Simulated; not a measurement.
# P6Sr2, r2SCAN: a self-consistent calculation at fixed positions

Program: an electronic-structure code (development build), plane waves with its own PAW datasets. The cell is strained, with displaced atoms. It was generated, and needn't be a real material.

## Input

Lengths are in Å, energies in eV and positions fractional. Keys for the starting density, mixing and convergence are left out.

```yaml
crystal:
  lattice:
    - [4.741003, 3.754028, 0.004415]
    - [4.713703, -3.719569, 0.004502]
    - [2.322212, 0.008545, -5.356663]
  atoms:
    - { symbol: P, position: [0.009728, 0.01195, 0.711365] }
    - { symbol: P, position: [0.990079, 0.972918, 0.320381] }
    - { symbol: Sr, position: [0.35172, 0.308779, 0.875061] }
    - { symbol: Sr, position: [0.649835, 0.682341, 0.166393] }
    - { symbol: P, position: [0.382147, 0.890021, 0.700728] }
    - { symbol: P, position: [0.127539, 0.616042, 0.314189] }
    - { symbol: P, position: [0.612531, 0.120268, 0.297955] }
    - { symbol: P, position: [0.881946, 0.401477, 0.68294] }
kpoints:
  mp_grid: { grid: [3, 3, 4], shift: [0.0, 0.0, 0.0] }
magnetization:
  spin_polarized: false
scf:
  occupations: { method: fermi_dirac, width: 0.0242 }
  lower_state_search: "off"
hamiltonian:
  pseudopotentials: { kind: paw }
  xc: r2scan
basis:
  ecutwfc: 500
```

## Result

- Free energy: -11670.7497 eV per cell, -1458.8437 eV per atom (its zero depends on the PAW datasets)
- Energy extrapolated to zero smearing: -11670.7494 eV per cell
- Valence electrons: 50
- k-points at the start of the run: 19
- Spin: not polarised

Electrons near each atom are the smooth valence density's integral over a sphere (radii in Å: P 1.39, Sr 1.40). The spheres may overlap, only waves up to 11 Å⁻¹ are summed, and the values aren't ionic charges.

| Atom | Electrons |
|---|---|
| P 1 | 4.65 |
| P 2 | 4.71 |
| Sr 3 | 8.01 |
| Sr 4 | 8.02 |
| P 5 | 4.54 |
| P 6 | 4.65 |
| P 7 | 4.49 |
| P 8 | 4.50 |

Long-wave Fourier components of the smooth valence density, as the integral over the cell of the density times exp(-iG·r), in electrons:

| h k l | d, Å | Re | Im |
|---|---|---|---|
| 1 0 0 | 5.682 | -1.82 | -0.20 |
| 0 1 0 | 5.644 | 1.28 | 0.34 |
| 0 0 1 | 5.359 | 1.46 | -0.98 |
| 1 0 1 | 4.530 | 1.60 | -0.08 |
| 0 1 1 | 4.511 | 5.47 | -0.73 |
| 1 1 0 | 4.339 | -2.17 | 0.18 |
| 1 1 1 | 4.311 | -1.85 | 0.91 |
| 1 -1 0 | 3.737 | 5.81 | -1.02 |
| 1 0 -1 | 3.474 | -12.6 | -1.61 |
| 0 1 -1 | 3.465 | -11.5 | -1.90 |
| 1 -1 1 | 3.065 | 8.86 | -0.88 |
| 1 -1 -1 | 3.065 | 5.13 | 0.39 |
| 2 1 1 | 2.882 | 4.90 | -0.85 |
| 1 2 1 | 2.867 | 4.02 | -0.16 |

This state isn't known to be the ground state.
